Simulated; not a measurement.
# Sn2Ca6O4, a composed functional: a self-consistent calculation at fixed positions

Program: an electronic-structure code (development build), plane waves with its own PAW datasets. The cell is a slab in vacuum. It was generated, and needn't be a real material.

## Input

Lengths are in Å, energies in eV and positions fractional. Keys for the starting density, mixing and convergence are left out.

```yaml
crystal:
  lattice:
    - [7.160651, 0.0, 0.0]
    - [0.010861, -5.173981, 0.0]
    - [0.0, 0.0, 16.884902]
  atoms:
    - { symbol: Sn, position: [0.553305, 0.740714, 0.209109] }
    - { symbol: Sn, position: [0.04935, 0.257277, 0.372638] }
    - { symbol: Ca, position: [0.093132, 0.73419, 0.060621] }
    - { symbol: Ca, position: [0.782855, 0.22826, 0.150343] }
    - { symbol: Ca, position: [0.56275, 0.78344, 0.027658] }
    - { symbol: Ca, position: [0.332177, 0.266509, 0.176862] }
    - { symbol: Ca, position: [0.591895, 0.262186, 0.338123] }
    - { symbol: Ca, position: [0.012523, 0.735896, 0.272653] }
    - { symbol: O, position: [0.061076, 0.011939, 0.156875] }
    - { symbol: O, position: [0.801316, 0.511124, 0.04852] }
    - { symbol: O, position: [0.845845, 0.027418, 0.043314] }
    - { symbol: O, position: [0.037095, 0.511787, 0.159801] }
kpoints:
  mp_grid: { grid: [3, 4, 1], shift: [0.5, 0.5, 0.0] }
magnetization:
  spin_polarized: false
scf:
  occupations: { method: gaussian, width: 0.2387 }
  lower_state_search: "off"
hamiltonian:
  pseudopotentials: { kind: paw }
  xc: { exchange: r2scan, correlation: pbe }
basis:
  ecutwfc: 500
```

## Result

- Free energy: -25282.6358 eV per cell, -2106.8863 eV per atom (its zero depends on the PAW datasets)
- Energy extrapolated to zero smearing: -25282.5187 eV per cell
- Valence electrons: 112
- k-points at the start of the run: 6
- Spin: not polarised

Electrons near each atom are the smooth valence density's integral over a sphere (radii in Å: Sn 1.40, Ca 1.40, O 0.95). The spheres may overlap, only waves up to 11 Å⁻¹ are summed, and the values aren't ionic charges.

| Atom | Electrons |
|---|---|
| Sn 1 | 12.32 |
| Sn 2 | 12.12 |
| Ca 3 | 8.75 |
| Ca 4 | 8.76 |
| Ca 5 | 8.51 |
| Ca 6 | 8.48 |
| Ca 7 | 8.30 |
| Ca 8 | 8.49 |
| O 9 | 5.61 |
| O 10 | 5.52 |
| O 11 | 5.53 |
| O 12 | 5.66 |

Long-wave Fourier components of the smooth valence density, as its integral over the cell times exp(-iG·r), in electrons:

| h k l | d, Å | Re | Im |
|---|---|---|---|
| 0 0 1 | 16.885 | 34.1 | -76.5 |
| 0 0 2 | 8.443 | -12.7 | -25.4 |
| 1 0 0 | 7.161 | 15.1 | 10.9 |
| 1 0 1 | 6.592 | 3.88 | 1.02 |
| 1 0 -1 | 6.592 | -2.83 | 19.4 |
| 0 0 3 | 5.628 | 2.49 | -15.7 |
| 1 0 2 | 5.461 | 8.66 | 6.84 |
| 1 0 -2 | 5.461 | 0.56 | 7.12 |
| 0 1 0 | 5.174 | -1.44 | -0.59 |
| 0 1 1 | 4.947 | -3.11 | 21.6 |
| 0 1 -1 | 4.947 | 6.64 | 17.0 |
| 1 0 3 | 4.425 | 7.22 | -6.85 |
| 1 0 -3 | 4.425 | -0.61 | 24.5 |
| 0 1 2 | 4.411 | 17.7 | 4.37 |

This state isn't known to be the ground state.
